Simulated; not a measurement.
# Ba2HoTaO6, r2SCAN: a self-consistent calculation at fixed positions

Program: an electronic-structure code (development build), plane waves with its own PAW datasets. The cell is a known structure type with other elements put in, at an estimated volume. It was generated, and needn't be a real material.

## Input

Lengths are in Å, energies in eV and positions fractional. Keys for the starting density, mixing and convergence are left out.

```yaml
crystal:
  lattice:
    - [0.0, 4.168774, 4.168774]
    - [4.168774, 0.0, 4.168774]
    - [4.168774, 4.168774, 0.0]
  atoms:
    - { symbol: Ba, position: [0.25, 0.25, 0.25] }
    - { symbol: Ba, position: [0.75, 0.75, 0.75] }
    - { symbol: Ho, position: [0.5, 0.5, 0.5] }
    - { symbol: Ta, position: [0.0, 0.0, 0.0] }
    - { symbol: O, position: [0.763, 0.237, 0.237] }
    - { symbol: O, position: [0.237, 0.763, 0.237] }
    - { symbol: O, position: [0.237, 0.763, 0.763] }
    - { symbol: O, position: [0.763, 0.237, 0.763] }
    - { symbol: O, position: [0.237, 0.237, 0.763] }
    - { symbol: O, position: [0.763, 0.763, 0.237] }
kpoints:
  mp_grid: { grid: [4, 4, 4], shift: [0.0, 0.0, 0.0] }
magnetization:
  spin_polarized: false
scf:
  occupations: { method: fermi_dirac }
  lower_state_search: standard
hamiltonian:
  pseudopotentials: { kind: paw }
  xc: r2scan
basis:
  ecutwfc: 500
```

## Result

- Free energy: -36630.7709 eV per cell, -3663.0771 eV per atom (its zero depends on the PAW datasets)
- Energy extrapolated to zero smearing: -36630.5878 eV per cell
- Valence electrons: 90
- k-points at the start of the run: 36 (the crystal's symmetry wasn't imposed)
- Spin: not polarised

Electrons near each atom are the smooth valence density's integral over a sphere (radii in Å: Ba 1.40, Ho 1.40, Ta 1.40, O 0.95). The spheres may overlap, only waves up to 11 Å⁻¹ are summed, and the values aren't ionic charges.

| Atom | Electrons |
|---|---|
| Ba 1 | 7.36 |
| Ba 2 | 7.36 |
| Ho 3 | 19.26 |
| Ta 4 | 12.01 |
| O 5 | 5.79 |
| O 6 | 5.79 |
| O 7 | 5.79 |
| O 8 | 5.79 |
| O 9 | 5.79 |
| O 10 | 5.79 |

Long-wave Fourier components of the smooth valence density, as its integral over the cell times exp(-iG·r), in electrons:

| h k l | d, Å | Re | Im |
|---|---|---|---|
| 1 1 1 | 4.814 | -4.99 | 0.00 |
| 0 0 1 | 4.814 | -4.99 | 0.00 |
| 0 1 0 | 4.814 | -4.99 | 0.00 |
| 1 0 0 | 4.814 | -4.99 | 0.00 |
| 0 1 1 | 4.169 | 24.7 | 0.00 |
| 1 0 1 | 4.169 | 24.7 | 0.00 |
| 1 1 0 | 4.169 | 24.7 | 0.00 |
| 1 1 2 | 2.948 | 17.4 | 0.00 |
| 1 2 1 | 2.948 | 17.4 | 0.00 |
| 1 -1 0 | 2.948 | 17.4 | 0.00 |
| 2 1 1 | 2.948 | 17.4 | 0.00 |
| 0 1 -1 | 2.948 | 17.4 | 0.00 |
| 1 0 -1 | 2.948 | 17.4 | 0.00 |
| 1 -1 1 | 2.514 | -7.31 | 0.00 |

This state isn't known to be the ground state.
